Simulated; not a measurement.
# TbPb3, PBE: a self-consistent calculation at fixed positions

Program: an electronic-structure code (development build), plane waves with its own PAW datasets. The cell matches entry 1538899 of the Crystallography Open Database, at 1.003 times its volume per atom.

## Input

Lengths are in Å, energies in eV and positions fractional. Keys for the starting density, mixing and convergence are left out.

```yaml
crystal:
  lattice:
    - [4.814535, 0.0, 0.0]
    - [0.0, 4.814535, 0.0]
    - [0.0, 0.0, 4.814535]
  atoms:
    - { symbol: Tb, position: [0.0, 0.0, 0.0] }
    - { symbol: Pb, position: [0.0, 0.5, 0.5] }
    - { symbol: Pb, position: [0.5, 0.0, 0.5] }
    - { symbol: Pb, position: [0.5, 0.5, 0.0] }
kpoints:
  mp_grid: { grid: [4, 4, 4], shift: [0.5, 0.5, 0.5] }
magnetization:
  spin_polarized: false
scf:
  occupations: { method: fermi_dirac }
  lower_state_search: "off"
hamiltonian:
  pseudopotentials: { kind: paw }
  xc: pbe
basis:
  ecutwfc: 420
```

## Result

- Free energy: -45659.5645 eV per cell, -11414.8911 eV per atom (its zero depends on the PAW datasets)
- Energy extrapolated to zero smearing: -45659.1466 eV per cell
- Valence electrons: 61
- k-points at the start of the run: 4
- Spin: not polarised

Electrons near each atom are the smooth valence density's integral over a sphere (radii in Å: Tb 1.40, Pb 1.40). The spheres may overlap, only waves up to 11 Å⁻¹ are summed, and the values aren't ionic charges.

| Atom | Electrons |
|---|---|
| Tb 1 | 16.86 |
| Pb 2 | 12.06 |
| Pb 3 | 12.06 |
| Pb 4 | 12.06 |

Long-wave Fourier components of the smooth valence density, as its integral over the cell times exp(-iG·r), in electrons:

| h k l | d, Å | Re | Im |
|---|---|---|---|
| 0 0 1 | 4.814 | 4.53 | 0.00 |
| 0 1 0 | 4.814 | 4.53 | 0.00 |
| 1 0 0 | 4.814 | 4.53 | 0.00 |
| 0 1 1 | 3.404 | 4.22 | 0.00 |
| 0 1 -1 | 3.404 | 4.22 | 0.00 |
| 1 0 1 | 3.404 | 4.22 | 0.00 |
| 1 0 -1 | 3.404 | 4.22 | 0.00 |
| 1 1 0 | 3.404 | 4.22 | 0.00 |
| 1 -1 0 | 3.404 | 4.22 | 0.00 |
| 1 1 1 | 2.780 | 31.5 | 0.00 |
| 1 1 -1 | 2.780 | 31.5 | 0.00 |
| 1 -1 1 | 2.780 | 31.5 | 0.00 |
| 1 -1 -1 | 2.780 | 31.5 | 0.00 |
| 0 0 2 | 2.407 | 26.7 | 0.00 |

This state isn't known to be the ground state.
